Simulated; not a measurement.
# K2F6YRb, PBE: a self-consistent calculation at fixed positions

Program: an electronic-structure code (development build), plane waves with its own PAW datasets. The cell is a known structure type with other elements put in, then strained and with its atoms displaced. It was generated, and needn't be a real material.

## Input

Lengths are in Å, energies in eV and positions fractional. Keys for the starting density, mixing and convergence are left out.

```yaml
crystal:
  lattice:
    - [-0.163313, 4.824737, 4.714535]
    - [4.336068, -0.048198, 4.59942]
    - [4.5903, 4.963855, -0.302431]
  atoms:
    - { symbol: K, position: [0.236783, 0.21082, 0.280266] }
    - { symbol: K, position: [0.756078, 0.731437, 0.758424] }
    - { symbol: F, position: [0.772901, 0.226709, 0.203857] }
    - { symbol: F, position: [0.208351, 0.767684, 0.250544] }
    - { symbol: F, position: [0.226061, 0.774173, 0.768059] }
    - { symbol: F, position: [0.748117, 0.217156, 0.805849] }
    - { symbol: F, position: [0.18785, 0.259476, 0.79105] }
    - { symbol: F, position: [0.767664, 0.802365, 0.205775] }
    - { symbol: "Y", position: [0.999131, 0.972608, 0.011718] }
    - { symbol: Rb, position: [0.513899, 0.49154, 0.475303] }
kpoints:
  mp_grid: { grid: [3, 4, 3], shift: [0.5, 0.0, 0.0] }
magnetization:
  spin_polarized: false
scf:
  occupations: { method: fermi_dirac }
  lower_state_search: "off"
hamiltonian:
  pseudopotentials: { kind: paw }
  xc: pbe
basis:
  ecutwfc: 420
```

## Result

- Free energy: -15056.5998 eV per cell, -1505.6600 eV per atom (its zero depends on the PAW datasets)
- Energy extrapolated to zero smearing: -15056.5998 eV per cell
- Valence electrons: 80
- k-points at the start of the run: 19
- Spin: not polarised

Electrons near each atom are the smooth valence density's integral over a sphere (radii in Å: K 1.40, F 0.96, Y 1.40, Rb 1.40). The spheres may overlap, only waves up to 11 Å⁻¹ are summed, and the values aren't ionic charges.

| Atom | Electrons |
|---|---|
| K 1 | 7.76 |
| K 2 | 7.76 |
| F 3 | 6.76 |
| F 4 | 6.70 |
| F 5 | 6.74 |
| F 6 | 6.69 |
| F 7 | 6.68 |
| F 8 | 6.77 |
| Y 9 | 9.45 |
| Rb 10 | 7.54 |

Long-wave Fourier components of the smooth valence density, as its integral over the cell times exp(-iG·r), in electrons:

| h k l | d, Å | Re | Im |
|---|---|---|---|
| 0 0 1 | 5.753 | 9.07 | -1.60 |
| 1 0 0 | 5.544 | 9.21 | 1.34 |
| 0 1 0 | 5.342 | 7.98 | 0.83 |
| 1 1 1 | 5.280 | 6.64 | 0.09 |
| 1 0 1 | 4.915 | 14.2 | 4.98 |
| 1 1 0 | 4.791 | 14.7 | 1.48 |
| 0 1 1 | 4.531 | 13.7 | -3.92 |
| 0 1 -1 | 3.497 | 11.8 | 2.96 |
| 1 0 -1 | 3.448 | 11.8 | 4.18 |
| 2 1 1 | 3.369 | 11.2 | 0.31 |
| 1 1 2 | 3.360 | 11.6 | 0.64 |
| 1 -1 0 | 3.304 | 9.87 | -0.64 |
| 1 2 1 | 3.155 | 9.91 | 7.38 |
| 1 0 2 | 3.006 | 2.84 | 0.22 |

This state isn't known to be the ground state.
